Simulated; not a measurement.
# Os2O4, r2SCAN: a self-consistent calculation at fixed positions

Program: an electronic-structure code (development build), plane waves with its own PAW datasets. The cell is a known structure type with other elements put in, at an estimated volume. It was generated, and needn't be a real material.

## Input

Lengths are in Å, energies in eV and positions fractional. Keys for the starting density, mixing and convergence are left out.

```yaml
crystal:
  lattice:
    - [4.56123095, 0.0, 0.0]
    - [0.0, 4.56123095, 0.0]
    - [0.0, 0.0, 2.99833281]
  atoms:
    - { symbol: Os, position: [0.0, 0.0, 0.0], spin: 4.0 }
    - { symbol: Os, position: [0.5, 0.5, 0.5], spin: -4.0 }
    - { symbol: O, position: [0.304, 0.304, 0.0] }
    - { symbol: O, position: [0.696, 0.696, 0.0] }
    - { symbol: O, position: [0.804, 0.196, 0.5] }
    - { symbol: O, position: [0.196, 0.804, 0.5] }
kpoints:
  mp_grid: { grid: [4, 4, 6], shift: [0.5, 0.5, 0.0] }
magnetization:
  spin_polarized: true
scf:
  occupations: { method: gaussian, width: 0.0741 }
hamiltonian:
  pseudopotentials: { kind: paw }
  xc: r2scan
basis:
  ecutwfc: 500
```

## Result

- Free energy: -25065.1222 eV per cell, -4177.5204 eV per atom (its zero depends on the PAW datasets)
- Energy extrapolated to zero smearing: -25065.1160 eV per cell
- Valence electrons: 56
- k-points at the start of the run: 24
- Spin: collinear
- Total spin moment of the cell: about 0.0 μB

Electrons near each atom are the smooth valence density's integral over a sphere (radii in Å: Os 1.40, O 0.95). The spheres may overlap, only waves up to 11 Å⁻¹ are summed, and the values aren't ionic charges. The spin moments are the program's own, from other spheres that don't overlap.

| Atom | Electrons | Spin moment, μB |
|---|---|---|
| Os 1 | 15.65 | 0.47 |
| Os 2 | 15.65 | -0.47 |
| O 3 | 5.87 | -0.04 |
| O 4 | 5.87 | -0.04 |
| O 5 | 5.87 | 0.04 |
| O 6 | 5.87 | 0.04 |

Long-wave Fourier components of the smooth valence density, as its integral over the cell times exp(-iG·r), in electrons:

| h k l | d, Å | Re | Im |
|---|---|---|---|
| 1 1 0 | 3.225 | 21.1 | 0.00 |
| 1 -1 0 | 3.225 | 21.1 | 0.00 |
| 0 1 1 | 2.506 | 9.50 | 0.00 |
| 0 1 -1 | 2.506 | 9.50 | 0.00 |
| 1 0 1 | 2.506 | 9.50 | 0.00 |
| 1 0 -1 | 2.506 | 9.50 | 0.00 |
| 0 2 0 | 2.281 | 1.91 | 0.00 |
| 2 0 0 | 2.281 | 1.91 | 0.00 |
| 1 1 1 | 2.196 | -12.0 | 0.00 |
| 1 1 -1 | 2.196 | -12.0 | 0.00 |
| 1 -1 1 | 2.196 | 12.0 | 0.00 |
| 1 -1 -1 | 2.196 | 12.0 | 0.00 |
| 1 2 0 | 2.040 | 7.43 | 0.00 |
| 1 -2 0 | 2.040 | -7.43 | 0.00 |

This state isn't known to be the ground state.
